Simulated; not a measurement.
# Ru3B2Y, r2SCAN with spin-orbit coupling: a self-consistent calculation at fixed positions

Program: an electronic-structure code (development build), plane waves with its own PAW datasets. The cell is a known structure type with other elements put in, then strained and with its atoms displaced. It was generated, and needn't be a real material.

## Input

Lengths are in Å, energies in eV and positions fractional. Keys for the starting density, mixing and convergence are left out.

```yaml
crystal:
  lattice:
    - [5.387743, 0.057154, 0.055584]
    - [-2.644375, 4.704804, -0.011421]
    - [0.030869, 0.010498, 3.067857]
  atoms:
    - { symbol: Ru, position: [0.462098, 0.97485, 0.496459], spin: 2, spin_axis: [0.01006, 0.00342, 0.99994] }
    - { symbol: Ru, position: [0.505826, 0.500974, 0.526199], spin: 2, spin_axis: [0.01006, 0.00342, 0.99994] }
    - { symbol: Ru, position: [0.011469, 0.486766, 0.539295], spin: 2, spin_axis: [0.01006, 0.00342, 0.99994] }
    - { symbol: B, position: [0.343212, 0.65865, 0.012079] }
    - { symbol: B, position: [0.666615, 0.32239, 0.020801] }
    - { symbol: "Y", position: [0.996564, 0.983585, 0.018247] }
kpoints:
  mp_grid: { grid: [4, 4, 6], shift: [0.5, 0.0, 0.5] }
magnetization:
  noncollinear: true
  spin_orbit: true
scf:
  occupations: { method: fermi_dirac, width: 0.0586 }
hamiltonian:
  pseudopotentials: { kind: paw_fr }
  xc: r2scan
basis:
  ecutwfc: 500
```

## Result

- Free energy: -21823.4967 eV per cell, -3637.2494 eV per atom (its zero depends on the PAW datasets)
- Energy extrapolated to zero smearing: -21823.4693 eV per cell
- Valence electrons: 65
- k-points at the start of the run: 96
- Spin: spinor wavefunctions
- Total spin moment of the cell: about (0.0, 0.0, 0.4) μB

Electrons near each atom are the smooth valence density's integral over a sphere (radii in Å: Ru 1.40, B 1.15, Y 1.40). The spheres may overlap, only waves up to 11 Å⁻¹ are summed, and the values aren't ionic charges. The spin moments are the program's own, under a smooth weight round each atom that overlaps its neighbours', so an atom can show some of a neighbour's spin and they needn't add up to the total.

| Atom | Electrons | Spin moment (x, y, z), μB |
|---|---|---|
| Ru 1 | 15.59 | 0.00, 0.00, 0.09 |
| Ru 2 | 15.63 | 0.00, 0.00, 0.13 |
| Ru 3 | 15.55 | 0.00, 0.00, 0.15 |
| B 4 | 3.30 | 0.00, 0.00, 0.02 |
| B 5 | 3.04 | 0.00, 0.00, 0.01 |
| Y 6 | 8.97 | 0.00, 0.00, -0.01 |

Long-wave Fourier components of the smooth valence density, as the integral over the cell of the density times exp(-iG·r), in electrons:

| h k l | d, Å | Re | Im |
|---|---|---|---|
| 0 1 0 | 4.732 | -7.41 | 1.74 |
| 1 0 0 | 4.724 | -7.06 | -3.28 |
| 1 -1 0 | 4.640 | -6.99 | 0.13 |
| 0 0 1 | 3.067 | -21.0 | 2.91 |
| 1 1 0 | 2.748 | -1.34 | -3.28 |
| 1 -2 0 | 2.698 | -2.34 | -2.32 |
| 2 -1 0 | 2.693 | -2.22 | 4.68 |
| 1 0 1 | 2.598 | 11.6 | 2.86 |
| 0 1 1 | 2.582 | 11.4 | -4.28 |
| 1 -1 1 | 2.576 | 10.9 | -1.39 |
| 0 1 -1 | 2.566 | 11.0 | 3.65 |
| 1 0 -1 | 2.548 | 11.1 | 1.85 |
| 1 -1 -1 | 2.542 | 11.4 | 0.27 |
| 0 2 0 | 2.366 | 24.5 | 4.11 |

This state isn't known to be the ground state.
